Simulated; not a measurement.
# Br2, PBE: a self-consistent calculation at fixed positions

Program: an electronic-structure code (development build), plane waves with its own PAW datasets. The system is an isolated atom, molecule or cluster in a periodic box.

## Input

Lengths are in Å, energies in eV and positions fractional. Keys for the starting density, mixing and convergence are left out.

```yaml
crystal:
  lattice:
    - [11.254606, 0.0, 0.0]
    - [0.0, 11.12187, 0.0]
    - [0.0, 0.0, 9.030309]
  atoms:
    - { symbol: Br, position: [0.168093, 0.724053, 0.031082] }
    - { symbol: Br, position: [0.41901, 0.653924, 0.033371] }
kpoints:
  mp_grid: { grid: [1, 1, 1], shift: [0.0, 0.0, 0.0] }
magnetization:
  spin_polarized: false
scf:
  occupations: { method: fermi_dirac, width: 0.0556 }
  lower_state_search: "off"
hamiltonian:
  pseudopotentials: { kind: paw }
  xc: pbe
basis:
  ecutwfc: 420
```

## Result

- Free energy: -5564.8829 eV per cell, -2782.4414 eV per atom (its zero depends on the PAW datasets)
- Energy extrapolated to zero smearing: -5564.8712 eV per cell
- Valence electrons: 14
- k-points at the start of the run: 1
- Spin: not polarised

Electrons near each atom are the smooth valence density's integral over a sphere (radii in Å: Br 1.40). The spheres may overlap, only waves up to 11 Å⁻¹ are summed, and the values aren't ionic charges.

| Atom | Electrons |
|---|---|
| Br 1 | 5.72 |
| Br 2 | 5.72 |

Long-wave Fourier components of the smooth valence density, as its integral over the cell times exp(-iG·r), in electrons:

| h k l | d, Å | Re | Im |
|---|---|---|---|
| 1 0 0 | 11.255 | -2.52 | -8.99 |
| 0 1 0 | 11.122 | -4.76 | 11.8 |
| 0 0 1 | 9.030 | 12.3 | -2.52 |
| 1 1 0 | 7.911 | 10.2 | 1.13 |
| 1 -1 0 | 7.911 | -5.26 | 4.06 |
| 1 0 1 | 7.043 | -3.81 | -7.39 |
| 1 0 -1 | 7.043 | -0.60 | -8.41 |
| 0 1 1 | 7.011 | -2.05 | 11.2 |
| 0 1 -1 | 7.011 | -6.30 | 9.49 |
| 1 1 1 | 5.950 | 9.17 | -0.85 |
| 1 1 -1 | 5.950 | 8.84 | 2.85 |
| 1 -1 1 | 5.950 | -3.85 | 4.47 |
| 1 -1 -1 | 5.950 | -5.42 | 2.65 |
| 2 0 0 | 5.627 | -0.03 | 0.02 |

This state isn't known to be the ground state.
